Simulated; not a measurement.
# Si2CaCu2, a composed functional: a self-consistent calculation at fixed positions

Program: an electronic-structure code (development build), plane waves with its own PAW datasets. The cell is strained, with displaced atoms. It was generated, and needn't be a real material.

## Input

Lengths are in Å, energies in eV and positions fractional. Keys for the starting density, mixing and convergence are left out.

```yaml
crystal:
  lattice:
    - [0.002809, 4.101538, -0.007784]
    - [4.107157, 0.002809, -0.013206]
    - [2.071327, 2.061806, -5.071772]
  atoms:
    - { symbol: Si, position: [0.371877, 0.329606, 0.247421] }
    - { symbol: Si, position: [0.595236, 0.633253, 0.768609] }
    - { symbol: Ca, position: [0.01135, 0.002162, 0.991437] }
    - { symbol: Cu, position: [0.726707, 0.221018, 0.512548] }
    - { symbol: Cu, position: [0.223403, 0.72262, 0.507122] }
kpoints:
  mp_grid: { grid: [3, 3, 2], shift: [0, 0, 0] }
magnetization:
  spin_polarized: false
scf:
  occupations: { method: gaussian, width: 0.0114 }
hamiltonian:
  pseudopotentials: { kind: paw }
  xc:
    exchange: pbe
    correlation: pbe
    exx: { coeff: 0.496, omega: 0.106 }
basis:
  ecutwfc: 420
```

## Result

The hybrid ran on the mesh above. Its free energy and density were then corrected to a 5×5×4 mesh, by adding the change that a PBE run showed between the two meshes.

- Free energy: -16340.4299 eV per cell, -3268.0860 eV per atom (its zero depends on the PAW datasets)
- Valence electrons: 56
- k-points at the start of the run: 10
- Spin: not polarised

Electrons near each atom are the smooth valence density's integral over a sphere (radii in Å: Si 1.40, Ca 1.40, Cu 1.40). The spheres may overlap, only waves up to 11 Å⁻¹ are summed, and the values aren't ionic charges.

| Atom | Electrons |
|---|---|
| Si 1 | 3.42 |
| Si 2 | 3.48 |
| Ca 3 | 8.47 |
| Cu 4 | 18.75 |
| Cu 5 | 18.72 |

Long-wave Fourier components of the smooth valence density, as its integral over the cell times exp(-iG·r), in electrons:

| h k l | d, Å | Re | Im |
|---|---|---|---|
| 0 0 1 | 5.061 | -26.2 | 2.53 |
| 0 1 1 | 3.814 | 3.92 | 0.10 |
| 1 0 1 | 3.806 | 3.23 | -0.35 |
| 0 1 0 | 3.797 | 4.73 | -0.30 |
| 1 0 0 | 3.796 | 4.20 | -0.71 |
| 1 1 1 | 2.904 | -20.6 | -7.63 |
| 1 -1 0 | 2.900 | -21.7 | 0.26 |
| 0 1 2 | 2.615 | 4.64 | 0.42 |
| 1 0 2 | 2.611 | 6.93 | 0.21 |
| 1 0 -1 | 2.601 | 5.72 | -0.47 |
| 0 1 -1 | 2.599 | 5.18 | -0.33 |
| 0 0 2 | 2.531 | 30.3 | -2.69 |
| 1 1 2 | 2.527 | 31.2 | 5.76 |
| 1 -1 -1 | 2.518 | 31.8 | 0.60 |

This state isn't known to be the ground state.
